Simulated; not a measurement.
# K4Ag2As4, PBE: a self-consistent calculation at fixed positions

Program: an electronic-structure code (development build), plane waves with its own PAW datasets. The cell is a known structure type with other elements put in, then strained and with its atoms displaced. It was generated, and needn't be a real material.

## Input

Lengths are in Å, energies in eV and positions fractional. Keys for the starting density, mixing and convergence are left out.

```yaml
crystal:
  lattice:
    - [-0.030261, -0.032795, 6.432645]
    - [6.534817, -3.454182, 3.203208]
    - [6.58372, 3.489438, -3.264636]
  atoms:
    - { symbol: K, position: [0.314736, 0.01284, 0.687782] }
    - { symbol: K, position: [0.720618, 0.951177, 0.34675] }
    - { symbol: K, position: [0.154745, 0.725239, 0.049192] }
    - { symbol: K, position: [0.866436, 0.26735, 0.974837] }
    - { symbol: Ag, position: [0.203945, 0.51192, 0.493264] }
    - { symbol: Ag, position: [0.752272, 0.511878, 0.526932] }
    - { symbol: As, position: [0.352253, 0.774533, 0.468372] }
    - { symbol: As, position: [0.666885, 0.212517, 0.584981] }
    - { symbol: As, position: [0.182895, 0.398274, 0.813335] }
    - { symbol: As, position: [0.85857, 0.492934, 0.243414] }
kpoints:
  mp_grid: { grid: [4, 3, 3], shift: [0.0, 0.0, 0.5] }
magnetization:
  spin_polarized: false
scf:
  occupations: { method: fermi_dirac }
  lower_state_search: "off"
hamiltonian:
  pseudopotentials: { kind: paw }
  xc: pbe
basis:
  ecutwfc: 420
```

## Result

- Free energy: -40756.4015 eV per cell, -4075.6401 eV per atom (its zero depends on the PAW datasets)
- Energy extrapolated to zero smearing: -40756.2715 eV per cell
- Valence electrons: 134
- k-points at the start of the run: 19
- Spin: not polarised

Electrons near each atom are the smooth valence density's integral over a sphere (radii in Å: K 1.40, Ag 1.40, As 1.40). The spheres may overlap, only waves up to 11 Å⁻¹ are summed, and the values aren't ionic charges.

| Atom | Electrons |
|---|---|
| K 1 | 7.88 |
| K 2 | 7.87 |
| K 3 | 7.86 |
| K 4 | 7.89 |
| Ag 5 | 18.26 |
| Ag 6 | 18.41 |
| As 7 | 14.11 |
| As 8 | 13.93 |
| As 9 | 14.07 |
| As 10 | 13.94 |

Long-wave Fourier components of the smooth valence density, as its integral over the cell times exp(-iG·r), in electrons:

| h k l | d, Å | Re | Im |
|---|---|---|---|
| 0 1 1 | 6.559 | 37.7 | -5.10 |
| 0 0 1 | 6.127 | -45.5 | 4.95 |
| 0 1 0 | 6.101 | -40.4 | -4.31 |
| 1 0 -1 | 5.797 | 2.16 | 1.29 |
| 1 1 0 | 5.754 | -2.26 | -5.37 |
| 1 1 -1 | 4.732 | 1.86 | 2.63 |
| 1 0 0 | 4.685 | 8.39 | -0.39 |
| 1 0 -2 | 3.857 | -19.5 | -8.77 |
| 1 2 0 | 3.819 | 24.1 | 10.6 |
| 1 -1 -1 | 3.818 | 19.2 | -3.15 |
| 1 1 1 | 3.806 | -9.86 | 0.80 |
| 0 1 2 | 3.704 | -20.2 | 9.08 |
| 0 2 1 | 3.686 | -25.3 | 0.28 |
| 1 -1 -2 | 3.632 | 10.5 | -3.81 |

This state isn't known to be the ground state.
